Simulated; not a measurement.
# Al4I2La4, r2SCANh: a self-consistent calculation at fixed positions

Program: an electronic-structure code (development build), plane waves with its own PAW datasets. The cell is strained, with displaced atoms. It was generated, and needn't be a real material.

## Input

Lengths are in Å, energies in eV and positions fractional. Keys for the starting density, mixing and convergence are left out.

```yaml
crystal:
  lattice:
    - [4.307219, -0.130439, 0.138276]
    - [-2.266573, 3.853836, -0.010163]
    - [0.556832, 0.274231, 18.674385]
  atoms:
    - { symbol: Al, position: [0.623823, 0.332426, 0.007438] }
    - { symbol: Al, position: [0.408883, 0.698147, 0.507506] }
    - { symbol: Al, position: [0.69739, 0.311935, 0.490287] }
    - { symbol: Al, position: [0.399149, 0.690325, 0.985603] }
    - { symbol: I, position: [0.319075, 0.6652, 0.255514] }
    - { symbol: I, position: [0.738907, 0.353155, 0.75978] }
    - { symbol: La, position: [0.927025, 0.967687, 0.111097] }
    - { symbol: La, position: [0.027412, 0.004725, 0.609556] }
    - { symbol: La, position: [0.057562, 0.026004, 0.379986] }
    - { symbol: La, position: [0.92373, 0.028036, 0.880228] }
kpoints:
  mp_grid: { grid: [3, 3, 1], shift: [0, 0, 0] }
magnetization:
  spin_polarized: false
scf:
  occupations: { method: fermi_dirac }
hamiltonian:
  pseudopotentials: { kind: paw }
  xc: r2scanh
basis:
  ecutwfc: 500
```

## Result

The hybrid ran on the mesh above. Its free energy and density were then corrected to a 5×5×1 mesh, by adding the change that an r2SCAN run showed between the two meshes.

- Free energy: -42283.4840 eV per cell, -4228.3484 eV per atom (its zero depends on the PAW datasets)
- Valence electrons: 90
- k-points at the start of the run: 5
- Spin: not polarised

Electrons near each atom are the smooth valence density's integral over a sphere (radii in Å: Al 1.40, I 1.40, La 1.40). The spheres may overlap, only waves up to 11 Å⁻¹ are summed, and the values aren't ionic charges.

| Atom | Electrons |
|---|---|
| Al 1 | 2.27 |
| Al 2 | 2.28 |
| Al 3 | 2.26 |
| Al 4 | 2.37 |
| I 5 | 15.15 |
| I 6 | 15.16 |
| La 7 | 8.16 |
| La 8 | 8.16 |
| La 9 | 8.16 |
| La 10 | 8.24 |

Long-wave Fourier components of the smooth valence density, as the integral over the cell of the density times exp(-iG·r), in electrons:

| h k l | d, Å | Re | Im |
|---|---|---|---|
| 0 0 1 | 18.639 | 0.38 | -0.03 |
| 0 0 2 | 9.320 | -16.4 | 3.69 |
| 0 0 3 | 6.213 | -1.41 | 0.51 |
| 0 0 4 | 4.660 | 6.06 | -8.05 |
| 1 -1 0 | 3.838 | 3.06 | 5.36 |
| 1 -1 1 | 3.789 | 15.2 | 0.91 |
| 0 1 0 | 3.782 | 6.60 | -0.06 |
| 0 1 1 | 3.731 | 19.7 | -1.07 |
| 1 -1 -1 | 3.730 | -16.3 | 6.55 |
| 0 0 5 | 3.728 | 1.58 | 0.08 |
| 0 1 -1 | 3.683 | -20.6 | 1.11 |
| 1 0 0 | 3.640 | 10.8 | 3.61 |
| 1 0 1 | 3.620 | -23.7 | 10.5 |
| 1 -1 2 | 3.599 | 15.0 | -3.82 |

This state isn't known to be the ground state.
